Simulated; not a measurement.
# Ni2MnGe, r2SCAN: a self-consistent calculation at fixed positions

Program: an electronic-structure code (development build), plane waves with its own PAW datasets. The cell is a known structure type with other elements put in, at an estimated volume. It was generated, and needn't be a real material.

## Input

Lengths are in Å, energies in eV and positions fractional. Keys for the starting density, mixing and convergence are left out.

```yaml
crystal:
  lattice:
    - [0.0, 2.883733, 2.883733]
    - [2.883733, 0.0, 2.883733]
    - [2.883733, 2.883733, 0.0]
  atoms:
    - { symbol: Ni, position: [0.25, 0.25, 0.25] }
    - { symbol: Ni, position: [0.75, 0.75, 0.75] }
    - { symbol: Mn, position: [0.0, 0.0, 0.0] }
    - { symbol: Ge, position: [0.5, 0.5, 0.5] }
kpoints:
  mp_grid: { grid: [5, 5, 5], shift: [0.0, 0.0, 0.0] }
magnetization:
  spin_polarized: false
scf:
  occupations: { method: gaussian, width: 0.0564 }
  lower_state_search: "off"
hamiltonian:
  pseudopotentials: { kind: paw }
  xc: r2scan
basis:
  ecutwfc: 500
```

## Result

- Free energy: -19896.3620 eV per cell, -4974.0905 eV per atom (its zero depends on the PAW datasets)
- Energy extrapolated to zero smearing: -19896.3580 eV per cell
- Valence electrons: 65
- k-points at the start of the run: 10
- Spin: not polarised

Electrons near each atom are the smooth valence density's integral over a sphere (radii in Å: Ni 1.38, Mn 1.40, Ge 1.40). The spheres may overlap, only waves up to 11 Å⁻¹ are summed, and the values aren't ionic charges.

| Atom | Electrons |
|---|---|
| Ni 1 | 17.86 |
| Ni 2 | 17.86 |
| Mn 3 | 14.55 |
| Ge 4 | 13.17 |

Long-wave Fourier components of the smooth valence density, as the integral over the cell of the density times exp(-iG·r), in electrons:

| h k l | d, Å | Re | Im |
|---|---|---|---|
| 0 0 1 | 3.330 | 0.85 | 0.00 |
| 0 1 0 | 3.330 | 0.85 | 0.00 |
| 1 0 0 | 3.330 | 0.85 | 0.00 |
| 1 1 1 | 3.330 | 0.85 | 0.00 |
| 0 1 1 | 2.884 | -7.19 | 0.00 |
| 1 0 1 | 2.884 | -7.19 | 0.00 |
| 1 1 0 | 2.884 | -7.19 | 0.00 |
| 0 1 -1 | 2.039 | 36.3 | 0.00 |
| 1 0 -1 | 2.039 | 36.3 | 0.00 |
| 1 1 2 | 2.039 | 36.3 | 0.00 |
| 1 -1 0 | 2.039 | 36.3 | 0.00 |
| 1 2 1 | 2.039 | 36.3 | 0.00 |
| 2 1 1 | 2.039 | 36.3 | 0.00 |
| 0 1 2 | 1.739 | -0.09 | 0.00 |

This state isn't known to be the ground state. Spin polarisation was switched off, and a magnetic state may lie much lower.
